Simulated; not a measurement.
# F8Na2Au2, PBE: a self-consistent calculation at fixed positions

Program: an electronic-structure code (development build), plane waves with its own PAW datasets. The cell is strained, with displaced atoms. It was generated, and needn't be a real material.

## Input

Lengths are in Å, energies in eV and positions fractional. Keys for the starting density, mixing and convergence are left out.

```yaml
crystal:
  lattice:
    - [0.008135, 5.817906, -0.034711]
    - [5.757908, 0.008135, -0.028618]
    - [2.909635, 2.9453, -5.367811]
  atoms:
    - { symbol: F, position: [0.801437, 0.32273, 0.756494] }
    - { symbol: F, position: [0.317467, 0.436442, 0.746433] }
    - { symbol: F, position: [0.460169, 0.925976, 0.73052] }
    - { symbol: F, position: [0.964778, 0.787394, 0.714911] }
    - { symbol: F, position: [0.690026, 0.51875, 0.280697] }
    - { symbol: F, position: [0.175396, 0.646429, 0.291863] }
    - { symbol: F, position: [0.03724, 0.19427, 0.282161] }
    - { symbol: F, position: [0.580029, 0.098246, 0.239412] }
    - { symbol: Na, position: [0.287897, 0.29432, 0.456499] }
    - { symbol: Na, position: [0.778766, 0.765561, 0.455029] }
    - { symbol: Au, position: [0.50685, 0.987387, 0.986503] }
    - { symbol: Au, position: [0.001784, 0.526607, 0.006346] }
kpoints:
  mp_grid: { grid: [4, 4, 4], shift: [0.0, 0.0, 0.5] }
magnetization:
  spin_polarized: false
scf:
  occupations: { method: fermi_dirac }
  lower_state_search: "off"
hamiltonian:
  pseudopotentials: { kind: paw }
  xc: pbe
basis:
  ecutwfc: 420
```

## Result

- Free energy: -35734.8866 eV per cell, -2977.9072 eV per atom (its zero depends on the PAW datasets)
- Energy extrapolated to zero smearing: -35734.8798 eV per cell
- Valence electrons: 112
- k-points at the start of the run: 32
- Spin: not polarised

Electrons near each atom are the smooth valence density's integral over a sphere (radii in Å: F 0.96, Na 1.40, Au 1.40). The spheres may overlap, only waves up to 11 Å⁻¹ are summed, and the values aren't ionic charges.

| Atom | Electrons |
|---|---|
| F 1 | 6.60 |
| F 2 | 6.60 |
| F 3 | 6.61 |
| F 4 | 6.63 |
| F 5 | 6.70 |
| F 6 | 6.62 |
| F 7 | 6.62 |
| F 8 | 6.58 |
| Na 9 | 8.39 |
| Na 10 | 8.27 |
| Au 11 | 17.53 |
| Au 12 | 17.79 |

Long-wave Fourier components of the smooth valence density, as the integral over the cell of the density times exp(-iG·r), in electrons:

| h k l | d, Å | Re | Im |
|---|---|---|---|
| 0 0 1 | 5.336 | 10.4 | -3.35 |
| 1 0 1 | 5.134 | 0.02 | -1.95 |
| 0 1 1 | 5.088 | -1.98 | 4.41 |
| 1 0 0 | 5.082 | 0.18 | 2.45 |
| 0 1 0 | 5.046 | -5.61 | 0.98 |
| 1 1 1 | 4.098 | -18.7 | -2.44 |
| 1 -1 0 | 4.087 | -24.0 | -1.45 |
| 1 1 2 | 3.275 | -34.7 | -0.32 |
| 1 -1 1 | 3.247 | -37.2 | -3.09 |
| 1 -1 -1 | 3.242 | -38.1 | 3.82 |
| 1 1 0 | 3.226 | -34.7 | 9.73 |
| 1 0 2 | 3.051 | 0.94 | -2.13 |
| 0 1 2 | 3.040 | 4.39 | 3.32 |
| 1 0 -1 | 3.019 | -3.27 | 4.04 |

This state isn't known to be the ground state.
